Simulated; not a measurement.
# MnGa6N2, r2SCAN +U: a self-consistent calculation at fixed positions

Program: an electronic-structure code (development build), plane waves with its own PAW datasets. The cell is a known structure type with other elements put in, at an estimated volume. It was generated, and needn't be a real material.

## Input

Lengths are in Å, energies in eV and positions fractional. Keys for the starting density, mixing and convergence are left out.

```yaml
crystal:
  lattice:
    - [0.0, 3.970599, 3.970599]
    - [3.970599, 0.0, 3.970599]
    - [3.970599, 3.970599, 0.0]
  atoms:
    - { symbol: Mn, position: [0.5, 0.5, 0.5] }
    - { symbol: Ga, position: [0.7812, 0.2188, 0.2188] }
    - { symbol: Ga, position: [0.2188, 0.7812, 0.2188] }
    - { symbol: Ga, position: [0.2188, 0.7812, 0.7812] }
    - { symbol: Ga, position: [0.7812, 0.2188, 0.7812] }
    - { symbol: Ga, position: [0.2188, 0.2188, 0.7812] }
    - { symbol: Ga, position: [0.7812, 0.7812, 0.2188] }
    - { symbol: "N", position: [0.25, 0.25, 0.25] }
    - { symbol: "N", position: [0.75, 0.75, 0.75] }
kpoints:
  mp_grid: { grid: [4, 4, 4], shift: [0.0, 0.0, 0.0] }
magnetization:
  spin_polarized: false
scf:
  occupations: { method: fermi_dirac, width: 0.0255 }
  lower_state_search: "off"
hamiltonian:
  pseudopotentials: { kind: paw }
  xc: r2scan
  hubbard:
    projectors: all-electron-ortho-atomic
    sites: [{ species: Mn, l: d, u_eff: 3.82 }]
basis:
  ecutwfc: 500
```

## Result

- Free energy: -27397.8735 eV per cell, -3044.2082 eV per atom (its zero depends on the PAW datasets)
- Energy extrapolated to zero smearing: -27397.8678 eV per cell
- Valence electrons: 103
- k-points at the start of the run: 8
- Spin: not polarised

Electrons near each atom are the smooth valence density's integral over a sphere (radii in Å: Mn 1.40, Ga 1.40, N 1.02). The spheres may overlap, only waves up to 11 Å⁻¹ are summed, and the values aren't ionic charges.

| Atom | Electrons |
|---|---|
| Mn 1 | 15.50 |
| Ga 2 | 12.37 |
| Ga 3 | 12.37 |
| Ga 4 | 12.37 |
| Ga 5 | 12.37 |
| Ga 6 | 12.37 |
| Ga 7 | 12.37 |
| N 8 | 4.36 |
| N 9 | 4.36 |

Eigenvalues of the Hubbard occupation matrices (for one spin):

- Mn 1 3d: 0.56 0.56 0.56 0.73 0.73

Long-wave Fourier components of the smooth valence density, as its integral over the cell times exp(-iG·r), in electrons:

| h k l | d, Å | Re | Im |
|---|---|---|---|
| 0 0 1 | 4.585 | -0.10 | 0.00 |
| 0 1 0 | 4.585 | -0.10 | 0.00 |
| 1 0 0 | 4.585 | -0.10 | 0.00 |
| 1 1 1 | 4.585 | -0.10 | 0.00 |
| 0 1 1 | 3.971 | 26.4 | 0.00 |
| 1 0 1 | 3.971 | 26.4 | 0.00 |
| 1 1 0 | 3.971 | 26.4 | 0.00 |
| 0 1 -1 | 2.808 | 1.63 | 0.00 |
| 1 0 -1 | 2.808 | 1.63 | 0.00 |
| 1 1 2 | 2.808 | 1.63 | 0.00 |
| 1 2 1 | 2.808 | 1.63 | 0.00 |
| 1 -1 0 | 2.808 | 1.63 | 0.00 |
| 2 1 1 | 2.808 | 1.63 | 0.00 |
| 0 1 2 | 2.394 | -11.4 | 0.00 |

A later search on this cell and these settings reached a state 76 meV per atom lower, so the state above isn't the ground state.
